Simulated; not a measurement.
# Ge4La2, PBE with spin-orbit coupling: a self-consistent calculation at fixed positions

Program: an electronic-structure code (development build), plane waves with its own PAW datasets. The cell is a known structure type with other elements put in, then strained and with its atoms displaced. It was generated, and needn't be a real material.

## Input

Lengths are in Å, energies in eV and positions fractional. Keys for the starting density, mixing and convergence are left out.

```yaml
crystal:
  lattice:
    - [-0.021036, 4.290621, -0.050365]
    - [4.325319, -0.021036, 0.054066]
    - [2.061076, 2.219623, -7.129446]
  atoms:
    - { symbol: Ge, position: [0.3955, 0.380549, 0.175714] }
    - { symbol: Ge, position: [0.182318, 0.662856, 0.68754] }
    - { symbol: Ge, position: [0.320896, 0.818721, 0.329625] }
    - { symbol: Ge, position: [0.625457, 0.576376, 0.81382] }
    - { symbol: La, position: [0.018886, 0.020518, 0.004959] }
    - { symbol: La, position: [0.781239, 0.264962, 0.482433] }
kpoints:
  mp_grid: { grid: [5, 4, 3], shift: [0.5, 0.0, 0.5] }
magnetization:
  noncollinear: true
  spin_orbit: true
scf:
  occupations: { method: fermi_dirac }
hamiltonian:
  pseudopotentials: { kind: paw_fr }
  xc: pbe
basis:
  ecutwfc: 420
```

## Result

- Free energy: -29694.3886 eV per cell, -4949.0648 eV per atom (its zero depends on the PAW datasets)
- Energy extrapolated to zero smearing: -29694.3511 eV per cell
- Valence electrons: 78
- k-points at the start of the run: 31
- Spin: spinor wavefunctions, with every site's spin moment under 0.01 μB

Electrons near each atom are the smooth valence density's integral over a sphere (radii in Å: Ge 1.40, La 1.40). The spheres may overlap, only waves up to 11 Å⁻¹ are summed, and the values aren't ionic charges.

| Atom | Electrons |
|---|---|
| Ge 1 | 13.25 |
| Ge 2 | 13.27 |
| Ge 3 | 13.23 |
| Ge 4 | 13.28 |
| La 5 | 8.28 |
| La 6 | 8.28 |

Long-wave Fourier components of the smooth valence density, as its integral over the cell times exp(-iG·r), in electrons:

| h k l | d, Å | Re | Im |
|---|---|---|---|
| 0 0 1 | 7.128 | -0.23 | -0.31 |
| 0 1 0 | 4.167 | -13.9 | 10.4 |
| 1 0 1 | 4.135 | -13.9 | 10.9 |
| 0 1 1 | 4.109 | -13.2 | -16.2 |
| 1 0 0 | 4.081 | -9.73 | -14.0 |
| 0 0 2 | 3.564 | -16.8 | 1.35 |
| 0 1 -1 | 3.239 | 8.93 | 5.16 |
| 1 0 2 | 3.222 | 4.44 | 8.47 |
| 0 1 2 | 3.159 | 6.26 | -8.47 |
| 1 0 -1 | 3.148 | 8.58 | -4.77 |
| 1 -1 0 | 3.060 | -0.41 | -2.10 |
| 1 1 1 | 3.031 | -0.20 | 1.70 |
| 1 -1 1 | 2.847 | 23.9 | -2.53 |
| 1 1 0 | 2.791 | 22.0 | -1.01 |

This state isn't known to be the ground state.
